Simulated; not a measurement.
# Hf2Ni2Sn2, r2SCAN: a self-consistent calculation at fixed positions

Program: an electronic-structure code (development build), plane waves with its own PAW datasets. The cell matches entry 1538590 of the Crystallography Open Database, at 1.050 times its volume per atom.

## Input

Lengths are in Å, energies in eV and positions fractional. Keys for the starting density, mixing and convergence are left out.

```yaml
crystal:
  lattice:
    - [0.0, 6.182692, 6.182692]
    - [3.091346, 0.0, 3.091346]
    - [3.091346, 3.091346, 0.0]
  atoms:
    - { symbol: Hf, position: [0.0, 0.0, 0.0] }
    - { symbol: Hf, position: [0.5, 0.0, 0.0] }
    - { symbol: Ni, position: [0.25, 0.5, 0.5] }
    - { symbol: Ni, position: [0.75, 0.5, 0.5] }
    - { symbol: Sn, position: [0.125, 0.25, 0.25] }
    - { symbol: Sn, position: [0.625, 0.25, 0.25] }
kpoints:
  mp_grid: { grid: [3, 5, 5], shift: [0.5, 0.0, 0.0] }
magnetization:
  spin_polarized: true
  magnetic_field: -130.48
scf:
  occupations: { method: fermi_dirac }
hamiltonian:
  pseudopotentials: { kind: paw }
  xc: r2scan
basis:
  ecutwfc: 500
```

## Result

- Free energy: -55232.7677 eV per cell, -9205.4613 eV per atom (its zero depends on the PAW datasets)
- Energy extrapolated to zero smearing: -55232.7375 eV per cell
- Valence electrons: 116
- k-points at the start of the run: 24
- Spin: collinear, with every site's spin moment under 0.01 μB

Electrons near each atom are the smooth valence density's integral over a sphere (radii in Å: Hf 1.40, Ni 1.38, Sn 1.40). The spheres may overlap, only waves up to 11 Å⁻¹ are summed, and the values aren't ionic charges.

| Atom | Electrons |
|---|---|
| Hf 1 | 24.02 |
| Hf 2 | 24.02 |
| Ni 3 | 17.62 |
| Ni 4 | 17.62 |
| Sn 5 | 12.79 |
| Sn 6 | 12.79 |

Long-wave Fourier components of the smooth valence density, as its integral over the cell times exp(-iG·r), in electrons:

| h k l | d, Å | Re | Im |
|---|---|---|---|
| 0 0 1 | 3.570 | 8.91 | -18.7 |
| 0 1 0 | 3.570 | 8.91 | -18.7 |
| 2 0 0 | 3.570 | 8.91 | -18.7 |
| 2 1 1 | 3.570 | 8.91 | 18.7 |
| 0 1 1 | 3.091 | 46.2 | 0.00 |
| 2 0 1 | 3.091 | 46.2 | 0.00 |
| 2 1 0 | 3.091 | 46.2 | 0.00 |
| 0 1 -1 | 2.186 | 60.9 | 0.00 |
| 2 0 -1 | 2.186 | 60.9 | 0.00 |
| 2 1 2 | 2.186 | 60.9 | 0.00 |
| 2 2 1 | 2.186 | 60.9 | 0.00 |
| 2 -1 0 | 2.186 | 60.9 | 0.00 |
| 4 1 1 | 2.186 | 60.9 | 0.00 |
| 0 1 2 | 1.864 | 2.65 | 9.25 |

This state isn't known to be the ground state.
